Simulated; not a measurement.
# NdCrF6Cs2, PBE: a self-consistent calculation at fixed positions

Program: an electronic-structure code (development build), plane waves with its own PAW datasets. The cell is a known structure type with other elements put in, then strained and with its atoms displaced. It was generated, and needn't be a real material.

## Input

Lengths are in Å, energies in eV and positions fractional. Keys for the starting density, mixing and convergence are left out.

```yaml
crystal:
  lattice:
    - [-0.015903, 4.458207, 4.425141]
    - [4.438544, -0.028943, 4.438182]
    - [4.415231, 4.447934, -0.005629]
  atoms:
    - { symbol: Nd, position: [0.499321, 0.494827, 0.513361] }
    - { symbol: Cr, position: [0.997587, 0.027261, 0.986565] }
    - { symbol: F, position: [0.774638, 0.195236, 0.223301] }
    - { symbol: F, position: [0.255378, 0.742165, 0.199907] }
    - { symbol: F, position: [0.238911, 0.76708, 0.797404] }
    - { symbol: F, position: [0.796136, 0.225625, 0.787383] }
    - { symbol: F, position: [0.221093, 0.204069, 0.76847] }
    - { symbol: F, position: [0.782388, 0.824587, 0.195962] }
    - { symbol: Cs, position: [0.233711, 0.248962, 0.249352] }
    - { symbol: Cs, position: [0.809531, 0.766472, 0.685487] }
kpoints:
  mp_grid: { grid: [4, 4, 4], shift: [0.0, 0.0, 0.0] }
magnetization:
  spin_polarized: false
scf:
  occupations: { method: fermi_dirac }
  lower_state_search: "off"
hamiltonian:
  pseudopotentials: { kind: paw }
  xc: pbe
basis:
  ecutwfc: 420
```

## Result

- Free energy: -26905.8127 eV per cell, -2690.5813 eV per atom (its zero depends on the PAW datasets)
- Energy extrapolated to zero smearing: -26905.3310 eV per cell
- Valence electrons: 88
- k-points at the start of the run: 36
- Spin: not polarised

Electrons near each atom are the smooth valence density's integral over a sphere (radii in Å: Nd 1.40, Cr 1.40, F 0.96, Cs 1.40). The spheres may overlap, only waves up to 11 Å⁻¹ are summed, and the values aren't ionic charges.

| Atom | Electrons |
|---|---|
| Nd 1 | 11.61 |
| Cr 2 | 15.11 |
| F 3 | 6.76 |
| F 4 | 6.70 |
| F 5 | 6.71 |
| F 6 | 6.77 |
| F 7 | 6.77 |
| F 8 | 6.74 |
| Cs 9 | 6.72 |
| Cs 10 | 6.73 |

Long-wave Fourier components of the smooth valence density, as its integral over the cell times exp(-iG·r), in electrons:

| h k l | d, Å | Re | Im |
|---|---|---|---|
| 0 1 0 | 5.158 | 10.4 | -2.35 |
| 1 0 0 | 5.138 | 9.90 | -0.62 |
| 0 0 1 | 5.122 | 8.69 | 1.64 |
| 1 1 1 | 5.114 | 13.7 | -0.39 |
| 1 0 1 | 4.467 | 23.9 | 0.96 |
| 0 1 1 | 4.435 | 24.0 | -1.67 |
| 1 1 0 | 4.434 | 25.5 | 1.72 |
| 1 -1 0 | 3.161 | 12.9 | 6.52 |
| 0 1 -1 | 3.154 | 13.9 | 0.10 |
| 2 1 1 | 3.141 | 14.2 | -0.09 |
| 1 2 1 | 3.138 | 15.7 | -2.26 |
| 1 1 2 | 3.134 | 15.5 | 2.31 |
| 1 0 -1 | 3.133 | 12.3 | -3.21 |
| 1 -1 1 | 2.700 | 3.27 | 4.57 |

This state isn't known to be the ground state.
